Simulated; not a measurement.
# Cl8Os2Ca2Ti2N4, r2SCAN: a self-consistent calculation at fixed positions

Program: an electronic-structure code (development build), plane waves with its own PAW datasets. The cell is a stack of two films. It was generated, and needn't be a real material.

## Input

Lengths are in Å, energies in eV and positions fractional. Keys for the starting density, mixing and convergence are left out.

```yaml
crystal:
  lattice:
    - [8.021327, -0.149803, 0.098694]
    - [0.06772, -3.703222, 0.045004]
    - [0.160311, -0.16171, 12.97369]
  atoms:
    - { symbol: Cl, position: [0.847919, 0.754025, 0.069952] }
    - { symbol: Cl, position: [0.35289, 0.733606, 0.386405] }
    - { symbol: Cl, position: [0.464201, 0.723107, 0.065836] }
    - { symbol: Cl, position: [0.969746, 0.725583, 0.389112] }
    - { symbol: Os, position: [0.653257, 0.212003, 0.069538] }
    - { symbol: Os, position: [0.151661, 0.231061, 0.389258] }
    - { symbol: Cl, position: [0.650803, 0.216324, 0.252401] }
    - { symbol: Cl, position: [0.155201, 0.233199, 0.57266] }
    - { symbol: Cl, position: [0.156422, 0.217985, 0.208332] }
    - { symbol: Cl, position: [0.652535, 0.237967, 0.528895] }
    - { symbol: Ca, position: [0.777219, 0.642937, 0.752574] }
    - { symbol: Ca, position: [0.084061, 0.121277, 0.897789] }
    - { symbol: Ti, position: [0.341743, 0.639875, 0.753139] }
    - { symbol: Ti, position: [0.526949, 0.151596, 0.895681] }
    - { symbol: "N", position: [0.401459, 0.632874, 0.897678] }
    - { symbol: "N", position: [0.458344, 0.130648, 0.748507] }
    - { symbol: "N", position: [0.088283, 0.645186, 0.761064] }
    - { symbol: "N", position: [0.77847, 0.145773, 0.905854] }
kpoints:
  mp_grid: { grid: [3, 5, 2], shift: [0.5, 0.0, 0.0] }
magnetization:
  spin_polarized: false
scf:
  occupations: { method: fermi_dirac, width: 0.0116 }
  lower_state_search: "off"
hamiltonian:
  pseudopotentials: { kind: paw }
  xc: r2scan
basis:
  ecutwfc: 500
```

## Result

- Free energy: -41665.2659 eV per cell, -2314.7370 eV per atom (its zero depends on the PAW datasets)
- Energy extrapolated to zero smearing: -41665.2605 eV per cell
- Valence electrons: 152
- k-points at the start of the run: 16
- Spin: not polarised

Electrons near each atom are the smooth valence density's integral over a sphere (radii in Å: Cl 1.28, Os 1.40, Ca 1.40, Ti 1.40, N 1.02). The spheres may overlap, only waves up to 11 Å⁻¹ are summed, and the values aren't ionic charges.

| Atom | Electrons |
|---|---|
| Cl 1 | 6.33 |
| Cl 2 | 6.20 |
| Cl 3 | 6.32 |
| Cl 4 | 6.27 |
| Os 5 | 14.87 |
| Os 6 | 14.70 |
| Cl 7 | 6.17 |
| Cl 8 | 6.17 |
| Cl 9 | 6.22 |
| Cl 10 | 6.06 |
| Ca 11 | 8.30 |
| Ca 12 | 8.39 |
| Ti 13 | 11.29 |
| Ti 14 | 11.49 |
| N 15 | 4.89 |
| N 16 | 4.82 |
| N 17 | 4.65 |
| N 18 | 4.70 |

Long-wave Fourier components of the smooth valence density, as its integral over the cell times exp(-iG·r), in electrons:

| h k l | d, Å | Re | Im |
|---|---|---|---|
| 0 0 1 | 12.968 | 18.4 | 9.52 |
| 1 0 0 | 8.015 | -11.5 | -4.89 |
| 1 0 1 | 6.893 | -17.9 | 13.2 |
| 1 0 -1 | 6.746 | -23.5 | 32.6 |
| 0 0 2 | 6.484 | -0.84 | 24.3 |
| 1 0 2 | 5.101 | 18.5 | 20.3 |
| 1 0 -2 | 4.983 | -22.4 | 3.87 |
| 0 0 3 | 4.323 | -2.50 | -24.4 |
| 2 0 0 | 4.008 | -3.96 | -21.4 |
| 2 0 1 | 3.855 | -7.57 | 8.73 |
| 1 0 3 | 3.843 | 1.05 | -1.19 |
| 2 0 -1 | 3.803 | 25.0 | -0.34 |
| 1 0 -3 | 3.767 | 4.59 | -1.39 |
| 0 1 0 | 3.700 | 4.91 | -21.0 |

This state isn't known to be the ground state.
